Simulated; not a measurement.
# Ir6Mo2, PBE0: a self-consistent calculation at fixed positions

Program: an electronic-structure code (development build), plane waves with its own PAW datasets. The cell is a crystal's, with a point defect. It was generated, and needn't be a real material.

## Input

Lengths are in Å, energies in eV and positions fractional. Keys for the starting density, mixing and convergence are left out.

```yaml
crystal:
  lattice:
    - [2.767759, 4.925286, 0.037689]
    - [-2.772228, 4.927866, 0.0055]
    - [0.025724, 0.019928, 4.5268]
  atoms:
    - { symbol: Ir, position: [0.825626, 0.837501, 0.251424] }
    - { symbol: Ir, position: [0.158439, 0.680641, 0.75235] }
    - { symbol: Mo, position: [0.332749, 0.834689, 0.259319] }
    - { symbol: Ir, position: [0.166247, 0.156274, 0.752374] }
    - { symbol: Ir, position: [0.833265, 0.335591, 0.267046] }
    - { symbol: Ir, position: [0.666771, 0.159168, 0.754064] }
    - { symbol: Mo, position: [0.31256, 0.339135, 0.255403] }
    - { symbol: Ir, position: [0.683311, 0.66474, 0.759589] }
kpoints:
  mp_grid: { grid: [2, 2, 2], shift: [0, 0, 0] }
magnetization:
  spin_polarized: false
scf:
  occupations: { method: cold, width: 0.0294 }
hamiltonian:
  pseudopotentials: { kind: paw }
  xc: pbe0
basis:
  ecutwfc: 420
```

## Result

The hybrid ran on the mesh above. Its free energy and density were then corrected to a 4×4×4 mesh, by adding the change that a PBE run showed between the two meshes.

- Free energy: -81521.4781 eV per cell, -10190.1848 eV per atom (its zero depends on the PAW datasets)
- Valence electrons: 130
- k-points at the start of the run: 8
- Spin: not polarised

Electrons near each atom are the smooth valence density's integral over a sphere (radii in Å: Ir 1.40, Mo 1.40). The spheres may overlap, only waves up to 11 Å⁻¹ are summed, and the values aren't ionic charges.

| Atom | Electrons |
|---|---|
| Ir 1 | 16.09 |
| Ir 2 | 16.07 |
| Mo 3 | 12.65 |
| Ir 4 | 16.08 |
| Ir 5 | 16.05 |
| Ir 6 | 15.98 |
| Mo 7 | 12.62 |
| Ir 8 | 16.01 |

Long-wave Fourier components of the smooth valence density, as its integral over the cell times exp(-iG·r), in electrons:

| h k l | d, Å | Re | Im |
|---|---|---|---|
| 1 1 0 | 4.926 | -1.72 | -0.54 |
| 0 1 0 | 4.831 | 2.11 | 1.34 |
| 1 0 0 | 4.827 | 5.40 | 5.46 |
| 0 0 1 | 4.526 | -0.98 | 5.53 |
| 1 1 1 | 3.348 | -1.69 | 1.64 |
| 1 0 1 | 3.326 | 2.63 | -1.28 |
| 1 1 -1 | 3.319 | 0.02 | 0.03 |
| 0 1 -1 | 3.312 | 1.19 | -0.76 |
| 0 1 1 | 3.294 | -0.61 | 2.90 |
| 1 0 -1 | 3.278 | -3.63 | 1.61 |
| 1 2 0 | 2.826 | -4.42 | 0.65 |
| 2 1 0 | 2.824 | -0.31 | -1.94 |
| 1 -1 0 | 2.770 | -0.11 | -0.85 |
| 2 2 0 | 2.463 | -28.0 | 2.77 |

This state isn't known to be the ground state.
